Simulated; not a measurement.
# Cd2I4, PBEsol with spin-orbit coupling: a self-consistent calculation at fixed positions

Program: an electronic-structure code (development build), plane waves with its own PAW datasets. The cell is strained, with displaced atoms. It was generated, and needn't be a real material.

## Input

Lengths are in Å, energies in eV and positions fractional. Keys for the starting density, mixing and convergence are left out.

```yaml
crystal:
  lattice:
    - [4.1658, -0.005609, -0.067902]
    - [-2.087758, 3.610504, 0.009116]
    - [-0.21892, -0.092454, 13.615026]
  atoms:
    - { symbol: Cd, position: [0.30834, 0.680816, 0.998762] }
    - { symbol: Cd, position: [0.669084, 0.327045, 0.503692] }
    - { symbol: I, position: [0.328688, 0.664939, 0.387736] }
    - { symbol: I, position: [0.623926, 0.367179, 0.877353] }
    - { symbol: I, position: [0.988969, 0.996083, 0.635003] }
    - { symbol: I, position: [0.033651, 0.0028, 0.120139] }
kpoints:
  mp_grid: { grid: [5, 5, 2], shift: [0.5, 0.5, 0.5] }
magnetization:
  noncollinear: true
  spin_orbit: true
scf:
  occupations: { method: gaussian, width: 0.0604 }
hamiltonian:
  pseudopotentials: { kind: paw_fr }
  xc: pbesol
basis:
  ecutwfc: 420
```

## Result

- Free energy: -46117.6870 eV per cell, -7686.2812 eV per atom (its zero depends on the PAW datasets)
- Energy extrapolated to zero smearing: -46117.6870 eV per cell
- Valence electrons: 108
- k-points at the start of the run: 25
- Spin: spinor wavefunctions, with every site's spin moment under 0.01 μB

Electrons near each atom are the smooth valence density's integral over a sphere (radii in Å: Cd 1.40, I 1.40). The spheres may overlap, only waves up to 11 Å⁻¹ are summed, and the values aren't ionic charges.

| Atom | Electrons |
|---|---|
| Cd 1 | 18.69 |
| Cd 2 | 18.66 |
| I 3 | 15.12 |
| I 4 | 15.11 |
| I 5 | 15.09 |
| I 6 | 15.12 |

Long-wave Fourier components of the smooth valence density, as its integral over the cell times exp(-iG·r), in electrons:

| h k l | d, Å | Re | Im |
|---|---|---|---|
| 0 0 1 | 13.609 | 0.39 | 2.49 |
| 0 0 2 | 6.804 | 38.3 | -0.66 |
| 0 0 3 | 4.536 | 0.46 | -2.72 |
| 1 -1 0 | 3.611 | -1.95 | -5.18 |
| 0 1 0 | 3.607 | -3.69 | 1.82 |
| 1 0 0 | 3.602 | -3.44 | -4.59 |
| 1 0 -1 | 3.512 | 15.3 | -14.0 |
| 1 -1 -1 | 3.509 | -10.0 | 1.17 |
| 0 1 -1 | 3.499 | -11.8 | 13.5 |
| 0 1 1 | 3.475 | 12.4 | 11.4 |
| 1 -1 1 | 3.472 | 15.1 | 9.32 |
| 1 0 1 | 3.452 | -13.6 | -16.8 |
| 0 0 4 | 3.402 | -14.7 | 4.71 |
| 1 0 -2 | 3.230 | -14.6 | 31.2 |

This state isn't known to be the ground state.
